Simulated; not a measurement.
# Mg2Na2Cl2, PBE: a self-consistent calculation at fixed positions

Program: an electronic-structure code (development build), plane waves with its own PAW datasets. The cell is a known structure type with other elements put in, at an estimated volume. It was generated, and needn't be a real material.

## Input

Lengths are in Å, energies in eV and positions fractional. Keys for the starting density, mixing and convergence are left out.

```yaml
crystal:
  lattice:
    - [4.617719, 0.0, 0.0]
    - [0.0, 4.617719, 0.0]
    - [0.0, 0.0, 7.582071]
  atoms:
    - { symbol: Mg, position: [0.0, 0.0, 0.0] }
    - { symbol: Mg, position: [0.5, 0.5, 0.0] }
    - { symbol: Na, position: [0.5, 0.0, 0.63839] }
    - { symbol: Na, position: [0.0, 0.5, 0.36161] }
    - { symbol: Cl, position: [0.5, 0.0, 0.22429] }
    - { symbol: Cl, position: [0.0, 0.5, 0.77571] }
kpoints:
  mp_grid: { grid: [4, 4, 3], shift: [0.5, 0.5, 0.5] }
magnetization:
  spin_polarized: false
scf:
  occupations: { method: fermi_dirac }
  lower_state_search: "off"
hamiltonian:
  pseudopotentials: { kind: paw }
  xc: pbe
basis:
  ecutwfc: 420
```

## Result

- Free energy: -8982.1760 eV per cell, -1497.0293 eV per atom (its zero depends on the PAW datasets)
- Energy extrapolated to zero smearing: -8982.1487 eV per cell
- Valence electrons: 52
- k-points at the start of the run: 6
- Spin: not polarised

Electrons near each atom are the smooth valence density's integral over a sphere (radii in Å: Mg 1.40, Na 1.40, Cl 1.28). The spheres may overlap, only waves up to 11 Å⁻¹ are summed, and the values aren't ionic charges.

| Atom | Electrons |
|---|---|
| Mg 1 | 8.76 |
| Mg 2 | 8.76 |
| Na 3 | 8.19 |
| Na 4 | 8.19 |
| Cl 5 | 6.17 |
| Cl 6 | 6.17 |

Long-wave Fourier components of the smooth valence density, as its integral over the cell times exp(-iG·r), in electrons:

| h k l | d, Å | Re | Im |
|---|---|---|---|
| 0 0 1 | 7.582 | 9.81 | 0.00 |
| 0 1 1 | 3.944 | 0.00 | 1.88 |
| 0 1 -1 | 3.944 | 0.00 | -1.88 |
| 1 0 1 | 3.944 | 0.00 | -1.88 |
| 1 0 -1 | 3.944 | 0.00 | 1.88 |
| 0 0 2 | 3.791 | 4.33 | 0.00 |
| 1 1 0 | 3.265 | -7.12 | 0.00 |
| 1 -1 0 | 3.265 | -7.12 | 0.00 |
| 1 1 1 | 2.999 | 21.5 | 0.00 |
| 1 1 -1 | 2.999 | 21.5 | 0.00 |
| 1 -1 1 | 2.999 | 21.5 | 0.00 |
| 1 -1 -1 | 2.999 | 21.5 | 0.00 |
| 0 1 2 | 2.930 | 0.00 | -14.9 |
| 0 1 -2 | 2.930 | 0.00 | 14.9 |

This state isn't known to be the ground state.
